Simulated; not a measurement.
# In3Er3Pd3, r2SCAN: a self-consistent calculation at fixed positions

Program: an electronic-structure code (development build), plane waves with its own PAW datasets. The cell is a known structure type with other elements put in, then strained and with its atoms displaced. It was generated, and needn't be a real material.

## Input

Lengths are in Å, energies in eV and positions fractional. Keys for the starting density, mixing and convergence are left out.

```yaml
crystal:
  lattice:
    - [7.715617, -0.050088, -0.06339]
    - [-3.901185, 6.746905, -0.140868]
    - [-0.03039, -0.095526, 3.677929]
  atoms:
    - { symbol: In, position: [0.198812, 0.95333, 0.996804] }
    - { symbol: In, position: [0.701978, 0.674822, 0.919353] }
    - { symbol: In, position: [0.956821, 0.224116, 0.988375] }
    - { symbol: Er, position: [0.526883, 0.971313, 0.453288], spin: 3.0 }
    - { symbol: Er, position: [0.395774, 0.42547, 0.517723], spin: 3.0 }
    - { symbol: Er, position: [0.984028, 0.569689, 0.533135], spin: 3.0 }
    - { symbol: Pd, position: [0.382457, 0.710455, 0.900906], spin: 1.0 }
    - { symbol: Pd, position: [0.668304, 0.371512, 0.04087], spin: 1.0 }
    - { symbol: Pd, position: [0.009464, 0.002271, 0.492536], spin: 1.0 }
kpoints:
  mp_grid: { grid: [3, 3, 5], shift: [0.0, 0.5, 0.0] }
magnetization:
  spin_polarized: true
scf:
  occupations: { method: methfessel_paxton, width: 0.0113 }
hamiltonian:
  pseudopotentials: { kind: paw }
  xc: r2scan
basis:
  ecutwfc: 500
```

## Result

- Free energy: -74095.4752 eV per cell, -8232.8306 eV per atom (its zero depends on the PAW datasets)
- Energy extrapolated to zero smearing: -74095.4752 eV per cell
- Valence electrons: 159
- k-points at the start of the run: 23
- Spin: collinear
- Total spin moment of the cell: about 8.8 μB

Electrons near each atom are the smooth valence density's integral over a sphere (radii in Å: In 1.40, Er 1.40, Pd 1.40). The spheres may overlap, only waves up to 11 Å⁻¹ are summed, and the values aren't ionic charges. The spin moments are the program's own, from other spheres that don't overlap.

| Atom | Electrons | Spin moment, μB |
|---|---|---|
| In 1 | 11.77 | 0.00 |
| In 2 | 11.92 | 0.00 |
| In 3 | 11.57 | -0.01 |
| Er 4 | 20.00 | 2.88 |
| Er 5 | 19.97 | 2.85 |
| Er 6 | 19.89 | 2.89 |
| Pd 7 | 17.67 | 0.00 |
| Pd 8 | 17.58 | 0.00 |
| Pd 9 | 17.52 | 0.00 |

Long-wave Fourier components of the smooth valence density, as its integral over the cell times exp(-iG·r), in electrons:

| h k l | d, Å | Re | Im |
|---|---|---|---|
| 1 -1 0 | 6.729 | -1.86 | -3.72 |
| 0 1 0 | 6.715 | -7.48 | 9.03 |
| 1 0 0 | 6.650 | -8.08 | -1.33 |
| 1 -2 0 | 3.895 | 1.42 | 20.2 |
| 2 -1 0 | 3.857 | 16.9 | -19.0 |
| 1 1 0 | 3.849 | 16.1 | -14.1 |
| 0 0 1 | 3.674 | -11.3 | 9.44 |
| 2 -2 0 | 3.364 | 19.8 | -0.45 |
| 0 2 0 | 3.357 | 28.6 | 7.48 |
| 2 0 0 | 3.325 | 34.3 | 7.63 |
| 0 1 -1 | 3.296 | 7.35 | 10.3 |
| 1 0 -1 | 3.272 | -11.4 | 9.81 |
| 1 -1 1 | 3.240 | -9.28 | 0.39 |
| 1 -1 -1 | 3.210 | 3.56 | -7.24 |

This state isn't known to be the ground state. An open f shell has many self-consistent states, and a run often ends in a higher one.
